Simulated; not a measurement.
# LaSe, PBE: a self-consistent calculation at fixed positions

Program: an electronic-structure code (development build), plane waves with its own PAW datasets. The cell is a known structure type with other elements put in, then strained and with its atoms displaced. It was generated, and needn't be a real material.

## Input

Lengths are in Å, energies in eV and positions fractional. Keys for the starting density, mixing and convergence are left out.

```yaml
crystal:
  lattice:
    - [-0.000108, 3.027961, 3.032319]
    - [3.038437, -0.001692, 3.033903]
    - [3.035793, 3.026901, 0.000952]
  atoms:
    - { symbol: La, position: [0.929972, 0.978947, 0.131467] }
    - { symbol: Se, position: [0.624562, 0.470076, 0.476909] }
kpoints:
  mp_grid: { grid: [5, 5, 5], shift: [0.5, 0.0, 0.5] }
magnetization:
  spin_polarized: false
scf:
  occupations: { method: fermi_dirac }
  lower_state_search: "off"
hamiltonian:
  pseudopotentials: { kind: paw }
  xc: pbe
basis:
  ecutwfc: 420
```

## Result

- Free energy: -11721.4462 eV per cell, -5860.7231 eV per atom (its zero depends on the PAW datasets)
- Energy extrapolated to zero smearing: -11721.4159 eV per cell
- Valence electrons: 27
- k-points at the start of the run: 63
- Spin: not polarised

Electrons near each atom are the smooth valence density's integral over a sphere (radii in Å: La 1.40, Se 1.40). The spheres may overlap, only waves up to 11 Å⁻¹ are summed, and the values aren't ionic charges.

| Atom | Electrons |
|---|---|
| La 1 | 8.45 |
| Se 2 | 15.36 |

Long-wave Fourier components of the smooth valence density, as its integral over the cell times exp(-iG·r), in electrons:

| h k l | d, Å | Re | Im |
|---|---|---|---|
| 0 1 0 | 3.504 | -6.74 | -1.57 |
| 1 0 0 | 3.502 | -3.86 | 10.7 |
| 1 1 1 | 3.502 | -5.87 | 3.95 |
| 0 0 1 | 3.500 | -8.42 | -5.54 |
| 0 1 1 | 3.037 | 13.6 | 0.98 |
| 1 1 0 | 3.033 | 12.5 | -3.96 |
| 1 0 1 | 3.028 | 12.6 | -8.09 |
| 1 2 1 | 2.147 | 9.74 | -2.36 |
| 1 -1 0 | 2.145 | 6.47 | -6.35 |
| 1 0 -1 | 2.145 | 5.53 | -4.94 |
| 1 1 2 | 2.143 | 8.82 | -4.11 |
| 0 1 -1 | 2.143 | 9.36 | 1.83 |
| 2 1 1 | 2.143 | 4.55 | -7.53 |
| 0 2 1 | 1.832 | -5.26 | -3.99 |

This state isn't known to be the ground state.
